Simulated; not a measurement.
# Li2O8Ge2Ni2, PBE: a self-consistent calculation at fixed positions

Program: an electronic-structure code (development build), plane waves with its own PAW datasets. The cell is a known structure type with other elements put in, at an estimated volume. It was generated, and needn't be a real material.

## Input

Lengths are in Å, energies in eV and positions fractional. Keys for the starting density, mixing and convergence are left out.

```yaml
crystal:
  lattice:
    - [2.646702, 4.014609, 0.0]
    - [2.646702, -4.014609, 0.0]
    - [0.0, 0.0, -6.050267]
  atoms:
    - { symbol: Li, position: [0.675, 0.325, 0.75] }
    - { symbol: Li, position: [0.325, 0.675, 0.25] }
    - { symbol: O, position: [0.246, 0.754, 0.956] }
    - { symbol: O, position: [0.754, 0.246, 0.456] }
    - { symbol: O, position: [0.754, 0.246, 0.044] }
    - { symbol: O, position: [0.246, 0.754, 0.544] }
    - { symbol: Ge, position: [0.3504, 0.6496, 0.75] }
    - { symbol: Ge, position: [0.6496, 0.3504, 0.25] }
    - { symbol: O, position: [0.693, 0.761, 0.75] }
    - { symbol: O, position: [0.307, 0.239, 0.25] }
    - { symbol: O, position: [0.761, 0.693, 0.25] }
    - { symbol: O, position: [0.239, 0.307, 0.75] }
    - { symbol: Ni, position: [0.0, 0.0, 0.0] }
    - { symbol: Ni, position: [0.0, 0.0, 0.5] }
kpoints:
  mp_grid: { grid: [4, 4, 3], shift: [0.0, 0.0, 0.5] }
magnetization:
  spin_polarized: false
scf:
  occupations: { method: fermi_dirac }
  lower_state_search: "off"
hamiltonian:
  pseudopotentials: { kind: paw }
  xc: pbe
basis:
  ecutwfc: 420
```

## Result

- Free energy: -25203.6673 eV per cell, -1800.2620 eV per atom (its zero depends on the PAW datasets)
- Energy extrapolated to zero smearing: -25203.5461 eV per cell
- Valence electrons: 118
- k-points at the start of the run: 14
- Spin: not polarised

Electrons near each atom are the smooth valence density's integral over a sphere (radii in Å: Li 1.40, O 0.95, Ge 1.40, Ni 1.38). The spheres may overlap, only waves up to 11 Å⁻¹ are summed, and the values aren't ionic charges.

| Atom | Electrons |
|---|---|
| Li 1 | 3.74 |
| Li 2 | 3.74 |
| O 3 | 6.03 |
| O 4 | 6.03 |
| O 5 | 6.03 |
| O 6 | 6.03 |
| Ge 7 | 19.36 |
| Ge 8 | 19.36 |
| O 9 | 5.97 |
| O 10 | 5.97 |
| O 11 | 5.97 |
| O 12 | 5.97 |
| Ni 13 | 17.65 |
| Ni 14 | 17.65 |

Long-wave Fourier components of the smooth valence density, as its integral over the cell times exp(-iG·r), in electrons:

| h k l | d, Å | Re | Im |
|---|---|---|---|
| 0 1 0 | 4.419 | 13.0 | 0.00 |
| 1 0 0 | 4.419 | 13.0 | 0.00 |
| 1 -1 0 | 4.015 | 18.7 | 0.00 |
| 0 1 1 | 3.569 | -19.1 | 0.00 |
| 0 1 -1 | 3.569 | 19.1 | 0.00 |
| 1 0 1 | 3.569 | 19.1 | 0.00 |
| 1 0 -1 | 3.569 | -19.1 | 0.00 |
| 1 -1 1 | 3.345 | -23.6 | 0.00 |
| 1 -1 -1 | 3.345 | 23.6 | 0.00 |
| 0 0 2 | 3.025 | 1.53 | 0.00 |
| 1 1 0 | 2.647 | 47.2 | 0.00 |
| 0 1 2 | 2.496 | 38.7 | 0.00 |
| 0 1 -2 | 2.496 | 38.7 | 0.00 |
| 1 0 2 | 2.496 | 38.7 | 0.00 |

This state isn't known to be the ground state.
